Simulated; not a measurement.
# Hf2Zn3K, LDA with spin-orbit coupling: a self-consistent calculation at fixed positions

Program: an electronic-structure code (development build), plane waves with its own PAW datasets. The cell is a crystal's, with a point defect. It was generated, and needn't be a real material.

## Input

Lengths are in Å, energies in eV and positions fractional. Keys for the starting density, mixing and convergence are left out.

```yaml
crystal:
  lattice:
    - [0.011931, 4.015361, 3.931531]
    - [3.816612, -0.066274, 4.009736]
    - [3.831478, 4.108432, -0.08114]
  atoms:
    - { symbol: Hf, position: [0.030048, 0.987177, 0.976165] }
    - { symbol: Hf, position: [0.268218, 0.264087, 0.271349] }
    - { symbol: Zn, position: [0.580743, 0.654087, 0.665347] }
    - { symbol: Zn, position: [0.154264, 0.583308, 0.652604] }
    - { symbol: Zn, position: [0.607951, 0.618615, 0.10852] }
    - { symbol: K, position: [0.666821, 0.092851, 0.611383] }
kpoints:
  mp_grid: { grid: [4, 4, 4], shift: [0.0, 0.5, 0.0] }
magnetization:
  noncollinear: true
  spin_orbit: true
scf:
  occupations: { method: fermi_dirac }
hamiltonian:
  pseudopotentials: { kind: paw_fr }
  xc: lda
basis:
  ecutwfc: 420
```

## Result

- Free energy: -42220.5171 eV per cell, -7036.7529 eV per atom (its zero depends on the PAW datasets)
- Energy extrapolated to zero smearing: -42220.4231 eV per cell
- Valence electrons: 97
- k-points at the start of the run: 32
- Spin: spinor wavefunctions, with every site's spin moment under 0.01 μB

Electrons near each atom are the smooth valence density's integral over a sphere (radii in Å: Hf 1.40, Zn 1.40, K 1.40). The spheres may overlap, only waves up to 11 Å⁻¹ are summed, and the values aren't ionic charges.

| Atom | Electrons |
|---|---|
| Hf 1 | 23.79 |
| Hf 2 | 23.76 |
| Zn 3 | 11.34 |
| Zn 4 | 11.24 |
| Zn 5 | 11.26 |
| K 6 | 8.16 |

Long-wave Fourier components of the smooth valence density, as its integral over the cell times exp(-iG·r), in electrons:

| h k l | d, Å | Re | Im |
|---|---|---|---|
| 0 0 1 | 4.652 | 10.1 | -3.03 |
| 0 1 0 | 4.629 | 3.12 | -3.02 |
| 1 1 1 | 4.535 | 19.0 | 6.95 |
| 1 0 0 | 4.516 | 4.14 | -16.5 |
| 1 0 1 | 4.093 | 1.16 | 7.01 |
| 1 1 0 | 4.009 | 2.24 | -1.45 |
| 0 1 1 | 3.818 | -6.28 | 6.11 |
| 0 1 -1 | 2.922 | 36.6 | 3.64 |
| 2 1 1 | 2.809 | 27.5 | -6.67 |
| 1 1 2 | 2.801 | 28.3 | -5.54 |
| 1 -1 0 | 2.782 | 36.0 | 4.90 |
| 1 0 -1 | 2.765 | 26.8 | -2.57 |
| 1 2 1 | 2.764 | 34.6 | 0.56 |
| 1 0 2 | 2.479 | 26.2 | 26.9 |

This state isn't known to be the ground state.
